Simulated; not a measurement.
# HgTiF3, HSE06: a self-consistent calculation at fixed positions

Program: an electronic-structure code (development build), plane waves with its own PAW datasets. The cell is a known structure type with other elements put in, at an estimated volume. It was generated, and needn't be a real material.

## Input

Lengths are in Å, energies in eV and positions fractional. Keys for the starting density, mixing and convergence are left out.

```yaml
crystal:
  lattice:
    - [4.00102683, 0.0, 0.0]
    - [0.0, 4.00102683, 0.0]
    - [0.0, 0.0, 4.06767245]
  atoms:
    - { symbol: Hg, position: [0.0, 0.0, 0.0], spin: 0.0 }
    - { symbol: Ti, position: [0.5, 0.5, 0.523], spin: 1.0 }
    - { symbol: F, position: [0.5, 0.5, 0.061], spin: 0.0 }
    - { symbol: F, position: [0.5, 0.0, 0.563], spin: 0.0 }
    - { symbol: F, position: [0.0, 0.5, 0.563], spin: 0.0 }
kpoints:
  mp_grid: { grid: [5, 5, 5], shift: [0, 0, 0] }
magnetization:
  spin_polarized: true
scf:
  occupations: { method: methfessel_paxton, width: 0.1493 }
hamiltonian:
  pseudopotentials: { kind: paw }
  xc: hse06
basis:
  ecutwfc: 420
```

## Result

- Free energy: -18743.5997 eV per cell, -3748.7199 eV per atom (its zero depends on the PAW datasets)
- Energy extrapolated to zero smearing: -18743.5997 eV per cell
- Valence electrons: 53
- k-points at the start of the run: 18
- Spin: collinear
- Total spin moment of the cell: about 1.0 μB

Electrons near each atom are the smooth valence density's integral over a sphere (radii in Å: Hg 1.40, Ti 1.40, F 0.96). The spheres may overlap, only waves up to 11 Å⁻¹ are summed, and the values aren't ionic charges. The spin moments are the program's own, from other spheres that don't overlap.

| Atom | Electrons | Spin moment, μB |
|---|---|---|
| Hg 1 | 18.68 | 0.00 |
| Ti 2 | 11.25 | 0.70 |
| F 3 | 6.79 | -0.01 |
| F 4 | 6.80 | 0.02 |
| F 5 | 6.79 | 0.01 |

Long-wave Fourier components of the smooth valence density, as its integral over the cell times exp(-iG·r), in electrons:

| h k l | d, Å | Re | Im |
|---|---|---|---|
| 0 0 1 | 4.068 | 1.21 | 3.58 |
| 0 1 0 | 4.001 | 0.73 | 0.00 |
| 1 0 0 | 4.001 | 0.70 | 0.00 |
| 0 1 1 | 2.852 | 13.9 | 1.00 |
| 0 1 -1 | 2.852 | 13.9 | -1.00 |
| 1 0 1 | 2.852 | 13.8 | 1.02 |
| 1 0 -1 | 2.852 | 14.0 | -0.98 |
| 1 1 0 | 2.829 | 13.4 | 0.00 |
| 1 -1 0 | 2.829 | 13.4 | 0.00 |
| 1 1 1 | 2.323 | 16.9 | -4.52 |
| 1 1 -1 | 2.323 | 16.8 | 4.51 |
| 1 -1 1 | 2.323 | 16.9 | -4.52 |
| 1 -1 -1 | 2.323 | 16.8 | 4.51 |
| 0 0 2 | 2.034 | 21.6 | -10.2 |

This state isn't known to be the ground state. A hybrid can settle in a wrong state on a partly filled d or f shell, so these values are doubtful.
